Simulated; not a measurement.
# FeNi, PBE0: a self-consistent calculation at fixed positions

Program: an electronic-structure code (development build), plane waves with its own PAW datasets. The cell matches entry 9010017 of the Crystallography Open Database, at 0.997 times its volume per atom.

## Input

Lengths are in Å, energies in eV and positions fractional. Keys for the starting density, mixing and convergence are left out.

```yaml
crystal:
  lattice:
    - [2.530072, 0.0, 0.0]
    - [0.0, 2.530072, 0.0]
    - [0.0, 0.0, 3.57786]
  atoms:
    - { symbol: Fe, position: [0.0, 0.0, 0.0] }
    - { symbol: Ni, position: [0.5, 0.5, 0.5] }
kpoints:
  mp_grid: { grid: [5, 5, 4], shift: [0, 0, 0] }
magnetization:
  spin_polarized: false
scf:
  occupations: { method: fermi_dirac }
hamiltonian:
  pseudopotentials: { kind: paw }
  xc: pbe0
basis:
  ecutwfc: 420
```

## Result

The hybrid ran on the mesh above. Its free energy and density were then corrected to a 7×7×5 mesh, by adding the change that a PBE run showed between the two meshes.

- Free energy: -10314.3613 eV per cell, -5157.1806 eV per atom (its zero depends on the PAW datasets)
- Valence electrons: 34
- k-points at the start of the run: 18
- Spin: not polarised

Electrons near each atom are the smooth valence density's integral over a sphere (radii in Å: Fe 1.40, Ni 1.38). The spheres may overlap, only waves up to 11 Å⁻¹ are summed, and the values aren't ionic charges.

| Atom | Electrons |
|---|---|
| Fe 1 | 15.88 |
| Ni 2 | 17.93 |

Long-wave Fourier components of the smooth valence density, as its integral over the cell times exp(-iG·r), in electrons:

| h k l | d, Å | Re | Im |
|---|---|---|---|
| 0 0 1 | 3.578 | -2.20 | 0.00 |
| 0 1 0 | 2.530 | -2.22 | 0.00 |
| 1 0 0 | 2.530 | -2.22 | 0.00 |
| 0 1 1 | 2.066 | 19.4 | 0.00 |
| 0 1 -1 | 2.066 | 19.4 | 0.00 |
| 1 0 1 | 2.066 | 19.4 | 0.00 |
| 1 0 -1 | 2.066 | 19.4 | 0.00 |
| 1 1 0 | 1.789 | 16.9 | 0.00 |
| 1 -1 0 | 1.789 | 16.9 | 0.00 |
| 0 0 2 | 1.789 | 17.0 | 0.00 |
| 1 1 1 | 1.600 | -1.96 | 0.00 |
| 1 1 -1 | 1.600 | -1.96 | 0.00 |
| 1 -1 1 | 1.600 | -1.96 | 0.00 |
| 1 -1 -1 | 1.600 | -1.96 | 0.00 |

This state isn't known to be the ground state.
